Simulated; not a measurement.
# F11NaZr2AgTi, a composed functional: a self-consistent calculation at fixed positions

Program: an electronic-structure code (development build), plane waves with its own PAW datasets. The cell is a crystal's, with a point defect. It was generated, and needn't be a real material.

## Input

Lengths are in Å, energies in eV and positions fractional. Keys for the starting density, mixing and convergence are left out.

```yaml
crystal:
  lattice:
    - [7.943367, -0.002002, -0.012404]
    - [-0.669879, 5.938898, -0.084052]
    - [-2.189513, -2.05195, 5.309719]
  atoms:
    - { symbol: F, position: [0.339998, 0.74698, 0.617038] }
    - { symbol: F, position: [0.634911, 0.235934, 0.377638] }
    - { symbol: F, position: [0.008598, 0.338881, 0.347921] }
    - { symbol: F, position: [0.998674, 0.659184, 0.659565] }
    - { symbol: Na, position: [0.99521, 0.990816, 0.9977] }
    - { symbol: F, position: [0.505639, 0.485473, 0.984681] }
    - { symbol: F, position: [0.321349, 0.222003, 0.522054] }
    - { symbol: F, position: [0.679246, 0.780145, 0.483429] }
    - { symbol: Zr, position: [0.221972, 0.498271, 0.728828] }
    - { symbol: Zr, position: [0.772492, 0.505346, 0.27971] }
    - { symbol: F, position: [0.113004, 0.275402, 0.834621] }
    - { symbol: F, position: [0.891184, 0.728509, 0.166358] }
    - { symbol: F, position: [0.715658, 0.193224, 0.938273] }
    - { symbol: F, position: [0.276365, 0.773312, 0.055955] }
    - { symbol: Ag, position: [0.50433, 0.007054, 0.4895] }
    - { symbol: Ti, position: [0.652237, 0.592344, 0.740558] }
kpoints:
  mp_grid: { grid: [3, 3, 4], shift: [0.5, 0.0, 0.5] }
magnetization:
  spin_polarized: false
scf:
  occupations: { method: fermi_dirac, width: 0.011 }
  lower_state_search: "off"
hamiltonian:
  pseudopotentials: { kind: paw }
  xc: { exchange: { pbe: 0.32, slater: 0.68 }, correlation: vwn5 }
basis:
  ecutwfc: 420
```

## Result

- Free energy: -28550.1560 eV per cell, -1784.3847 eV per atom (its zero depends on the PAW datasets)
- Energy extrapolated to zero smearing: -28550.1486 eV per cell
- Valence electrons: 141
- k-points at the start of the run: 18
- Spin: not polarised

Electrons near each atom are the smooth valence density's integral over a sphere (radii in Å: F 0.96, Na 1.40, Zr 1.40, Ag 1.40, Ti 1.40). The spheres may overlap, only waves up to 11 Å⁻¹ are summed, and the values aren't ionic charges.

| Atom | Electrons |
|---|---|
| F 1 | 6.69 |
| F 2 | 6.71 |
| F 3 | 6.73 |
| F 4 | 6.76 |
| Na 5 | 8.25 |
| F 6 | 6.72 |
| F 7 | 6.72 |
| F 8 | 6.74 |
| Zr 9 | 10.42 |
| Zr 10 | 10.19 |
| F 11 | 6.74 |
| F 12 | 6.73 |
| F 13 | 6.67 |
| F 14 | 6.71 |
| Ag 15 | 18.26 |
| Ti 16 | 10.53 |

Long-wave Fourier components of the smooth valence density, as its integral over the cell times exp(-iG·r), in electrons:

| h k l | d, Å | Re | Im |
|---|---|---|---|
| 1 0 0 | 7.173 | -11.6 | 8.45 |
| 0 1 0 | 5.508 | -11.3 | 4.97 |
| 1 0 -1 | 5.479 | 4.12 | 3.90 |
| 0 0 1 | 5.276 | -16.4 | 9.94 |
| 1 -1 0 | 5.019 | -8.47 | -3.97 |
| 0 1 -1 | 4.815 | -2.65 | 10.3 |
| 1 1 -1 | 4.335 | 48.9 | -0.58 |
| 1 1 0 | 3.920 | -11.1 | -3.47 |
| 2 0 -1 | 3.792 | -19.7 | 5.72 |
| 1 -1 1 | 3.729 | 5.05 | 9.31 |
| 1 0 1 | 3.594 | 37.9 | -3.93 |
| 2 0 0 | 3.587 | 3.25 | -10.5 |
| 1 -1 -1 | 3.551 | 34.3 | -7.97 |
| 2 -1 0 | 3.424 | 33.7 | 10.5 |

This state isn't known to be the ground state.
